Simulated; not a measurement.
# Cr2Cl4Cu2Hg4Ti2, r2SCAN: a self-consistent calculation at fixed positions

Program: an electronic-structure code (development build), plane waves with its own PAW datasets. The cell is a stack of two films. It was generated, and needn't be a real material.

## Input

Lengths are in Å, energies in eV and positions fractional. Keys for the starting density, mixing and convergence are left out.

```yaml
crystal:
  lattice:
    - [3.994416, -1.1e-05, -4.0e-06]
    - [1.7e-05, -6.176862, 8.2e-05]
    - [-1.2e-05, -0.000152, 11.418859]
  atoms:
    - { symbol: Cr, position: [0.980221, 0.929191, 0.388134] }
    - { symbol: Cr, position: [0.48805, 0.430014, 0.1309] }
    - { symbol: Cl, position: [0.986867, 0.201249, 0.058597] }
    - { symbol: Cl, position: [0.981636, 0.655516, 0.203463] }
    - { symbol: Cl, position: [0.469283, 0.162033, 0.314099] }
    - { symbol: Cl, position: [0.497157, 0.699665, 0.462683] }
    - { symbol: Cu, position: [0.491044, 0.607679, 0.630479] }
    - { symbol: Cu, position: [0.97837, 0.093567, 0.844357] }
    - { symbol: Hg, position: [0.971767, 0.843636, 0.627336] }
    - { symbol: Hg, position: [0.479408, 0.361526, 0.851534] }
    - { symbol: Hg, position: [0.48202, 0.10089, 0.631858] }
    - { symbol: Hg, position: [0.973342, 0.604214, 0.853094] }
    - { symbol: Ti, position: [0.978202, 0.354444, 0.638244] }
    - { symbol: Ti, position: [0.478505, 0.84728, 0.845585] }
kpoints:
  mp_grid: { grid: [5, 3, 2], shift: [0.5, 0.0, 0.5] }
magnetization:
  spin_polarized: false
scf:
  occupations: { method: fermi_dirac }
  lower_state_search: "off"
hamiltonian:
  pseudopotentials: { kind: paw }
  xc: r2scan
basis:
  ecutwfc: 500
```

## Result

- Free energy: -84675.0083 eV per cell, -6048.2149 eV per atom (its zero depends on the PAW datasets)
- Energy extrapolated to zero smearing: -84674.7111 eV per cell
- Valence electrons: 198
- k-points at the start of the run: 15
- Spin: not polarised

Electrons near each atom are the smooth valence density's integral over a sphere (radii in Å: Cr 1.40, Cl 1.28, Cu 1.40, Hg 1.40, Ti 1.40). The spheres may overlap, only waves up to 11 Å⁻¹ are summed, and the values aren't ionic charges.

| Atom | Electrons |
|---|---|
| Cr 1 | 12.82 |
| Cr 2 | 12.76 |
| Cl 3 | 6.23 |
| Cl 4 | 6.20 |
| Cl 5 | 6.20 |
| Cl 6 | 6.48 |
| Cu 7 | 19.30 |
| Cu 8 | 18.71 |
| Hg 9 | 19.04 |
| Hg 10 | 18.99 |
| Hg 11 | 19.06 |
| Hg 12 | 19.11 |
| Ti 13 | 10.91 |
| Ti 14 | 10.96 |

Long-wave Fourier components of the smooth valence density, as its integral over the cell times exp(-iG·r), in electrons:

| h k l | d, Å | Re | Im |
|---|---|---|---|
| 0 0 1 | 11.419 | -8.61 | 71.0 |
| 0 1 0 | 6.177 | -1.05 | 2.88 |
| 0 0 2 | 5.709 | -23.3 | -3.55 |
| 0 1 1 | 5.433 | -23.0 | -21.5 |
| 0 1 -1 | 5.433 | -18.5 | -22.5 |
| 0 1 2 | 4.193 | 3.70 | 18.4 |
| 0 1 -2 | 4.193 | 1.03 | -10.8 |
| 1 0 0 | 3.994 | -0.24 | 3.32 |
| 0 0 3 | 3.806 | -12.7 | 30.5 |
| 1 0 -1 | 3.770 | 8.10 | -1.03 |
| 1 0 1 | 3.770 | 3.98 | 0.02 |
| 1 1 0 | 3.354 | 22.3 | 16.7 |
| 1 -1 0 | 3.354 | 29.8 | -13.1 |
| 1 0 -2 | 3.273 | 0.41 | -24.3 |

This state isn't known to be the ground state.
